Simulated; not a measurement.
# Ir3Hf, r2SCAN: a self-consistent calculation at fixed positions

Program: an electronic-structure code (development build), plane waves with its own PAW datasets. The cell is a known structure type with other elements put in, at an estimated volume. It was generated, and needn't be a real material.

## Input

Lengths are in Å, energies in eV and positions fractional. Keys for the starting density, mixing and convergence are left out.

```yaml
crystal:
  lattice:
    - [4.0085, 0.0, 0.0]
    - [0.0, 4.0085, 0.0]
    - [0.0, 0.0, 4.0085]
  atoms:
    - { symbol: Ir, position: [0.0, 0.5, 0.5] }
    - { symbol: Ir, position: [0.5, 0.0, 0.5] }
    - { symbol: Ir, position: [0.5, 0.5, 0.0] }
    - { symbol: Hf, position: [0.0, 0.0, 0.0] }
kpoints:
  mp_grid: { grid: [5, 5, 5], shift: [0.0, 0.0, 0.0] }
magnetization:
  spin_polarized: false
scf:
  occupations: { method: fermi_dirac }
  lower_state_search: "off"
hamiltonian:
  pseudopotentials: { kind: paw }
  xc: r2scan
basis:
  ecutwfc: 500
```

## Result

- Free energy: -51582.5452 eV per cell, -12895.6363 eV per atom (its zero depends on the PAW datasets)
- Energy extrapolated to zero smearing: -51582.5040 eV per cell
- Valence electrons: 77
- k-points at the start of the run: 10
- Spin: not polarised

Electrons near each atom are the smooth valence density's integral over a sphere (radii in Å: Ir 1.40, Hf 1.40). The spheres may overlap, only waves up to 11 Å⁻¹ are summed, and the values aren't ionic charges.

| Atom | Electrons |
|---|---|
| Ir 1 | 16.06 |
| Ir 2 | 16.06 |
| Ir 3 | 16.06 |
| Hf 4 | 24.14 |

Long-wave Fourier components of the smooth valence density, as its integral over the cell times exp(-iG·r), in electrons:

| h k l | d, Å | Re | Im |
|---|---|---|---|
| 0 0 1 | 4.008 | 7.88 | 0.00 |
| 0 1 0 | 4.008 | 7.88 | 0.00 |
| 1 0 0 | 4.008 | 7.88 | 0.00 |
| 0 1 1 | 2.834 | 7.31 | 0.00 |
| 0 1 -1 | 2.834 | 7.31 | 0.00 |
| 1 0 1 | 2.834 | 7.31 | 0.00 |
| 1 0 -1 | 2.834 | 7.31 | 0.00 |
| 1 1 0 | 2.834 | 7.31 | 0.00 |
| 1 -1 0 | 2.834 | 7.31 | 0.00 |
| 1 1 1 | 2.314 | 35.7 | 0.00 |
| 1 1 -1 | 2.314 | 35.7 | 0.00 |
| 1 -1 1 | 2.314 | 35.7 | 0.00 |
| 1 -1 -1 | 2.314 | 35.7 | 0.00 |
| 0 0 2 | 2.004 | 29.2 | 0.00 |

This state isn't known to be the ground state.
